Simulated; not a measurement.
# Si3BaCa4N6, a composed functional: a self-consistent calculation at fixed positions

Program: an electronic-structure code (development build), plane waves with its own PAW datasets. The cell is a known structure type with other elements put in, at an estimated volume. It was generated, and needn't be a real material.

## Input

Lengths are in Å, energies in eV and positions fractional. Keys for the starting density, mixing and convergence are left out.

```yaml
crystal:
  lattice:
    - [-3.849674, 3.849674, 3.849674]
    - [3.849674, -3.849674, 3.849674]
    - [3.849674, 3.849674, -3.849674]
  atoms:
    - { symbol: Si, position: [0.0, 0.5, 0.5] }
    - { symbol: Si, position: [0.5, 0.0, 0.5] }
    - { symbol: Si, position: [0.5, 0.5, 0.0] }
    - { symbol: Ba, position: [0.0, 0.0, 0.0] }
    - { symbol: Ca, position: [0.5, 0.5, 0.5] }
    - { symbol: Ca, position: [0.5, 0.0, 0.0] }
    - { symbol: Ca, position: [0.0, 0.0, 0.5] }
    - { symbol: Ca, position: [0.0, 0.5, 0.0] }
    - { symbol: "N", position: [0.0, 0.313, 0.313] }
    - { symbol: "N", position: [0.313, 0.0, 0.313] }
    - { symbol: "N", position: [0.0, 0.687, 0.687] }
    - { symbol: "N", position: [0.687, 0.0, 0.687] }
    - { symbol: "N", position: [0.313, 0.313, 0.0] }
    - { symbol: "N", position: [0.687, 0.687, 0.0] }
kpoints:
  mp_grid: { grid: [4, 4, 4], shift: [0.0, 0.0, 0.0] }
magnetization:
  spin_polarized: false
scf:
  occupations: { method: gaussian, width: 0.0147 }
  lower_state_search: "off"
hamiltonian:
  pseudopotentials: { kind: paw }
  xc: { exchange: { rpbe: 0.77, slater: 0.23 }, correlation: pbe }
basis:
  ecutwfc: 420
```

## Result

- Free energy: -17295.9414 eV per cell, -1235.4244 eV per atom (its zero depends on the PAW datasets)
- Energy extrapolated to zero smearing: -17295.9407 eV per cell
- Valence electrons: 92
- k-points at the start of the run: 8
- Spin: not polarised

Electrons near each atom are the smooth valence density's integral over a sphere (radii in Å: Si 1.40, Ba 1.40, Ca 1.40, N 1.02). The spheres may overlap, only waves up to 11 Å⁻¹ are summed, and the values aren't ionic charges.

| Atom | Electrons |
|---|---|
| Si 1 | 6.45 |
| Si 2 | 6.45 |
| Si 3 | 6.45 |
| Ba 4 | 7.87 |
| Ca 5 | 8.39 |
| Ca 6 | 8.39 |
| Ca 7 | 8.39 |
| Ca 8 | 8.39 |
| N 9 | 5.19 |
| N 10 | 5.19 |
| N 11 | 5.19 |
| N 12 | 5.19 |
| N 13 | 5.19 |
| N 14 | 5.19 |

Long-wave Fourier components of the smooth valence density, as its integral over the cell times exp(-iG·r), in electrons:

| h k l | d, Å | Re | Im |
|---|---|---|---|
| 0 0 1 | 5.444 | 6.49 | 0.00 |
| 0 1 0 | 5.444 | 6.49 | 0.00 |
| 0 1 -1 | 5.444 | 6.49 | 0.00 |
| 1 0 0 | 5.444 | 6.49 | 0.00 |
| 1 0 -1 | 5.444 | 6.49 | 0.00 |
| 1 -1 0 | 5.444 | 6.49 | 0.00 |
| 1 1 -1 | 3.850 | -5.48 | 0.00 |
| 1 -1 1 | 3.850 | -5.48 | 0.00 |
| 1 -1 -1 | 3.850 | -5.48 | 0.00 |
| 0 1 1 | 3.143 | -8.13 | 0.00 |
| 0 1 -2 | 3.143 | -8.13 | 0.00 |
| 0 2 -1 | 3.143 | -8.13 | 0.00 |
| 1 0 1 | 3.143 | -8.13 | 0.00 |
| 1 0 -2 | 3.143 | -8.13 | 0.00 |

This state isn't known to be the ground state.
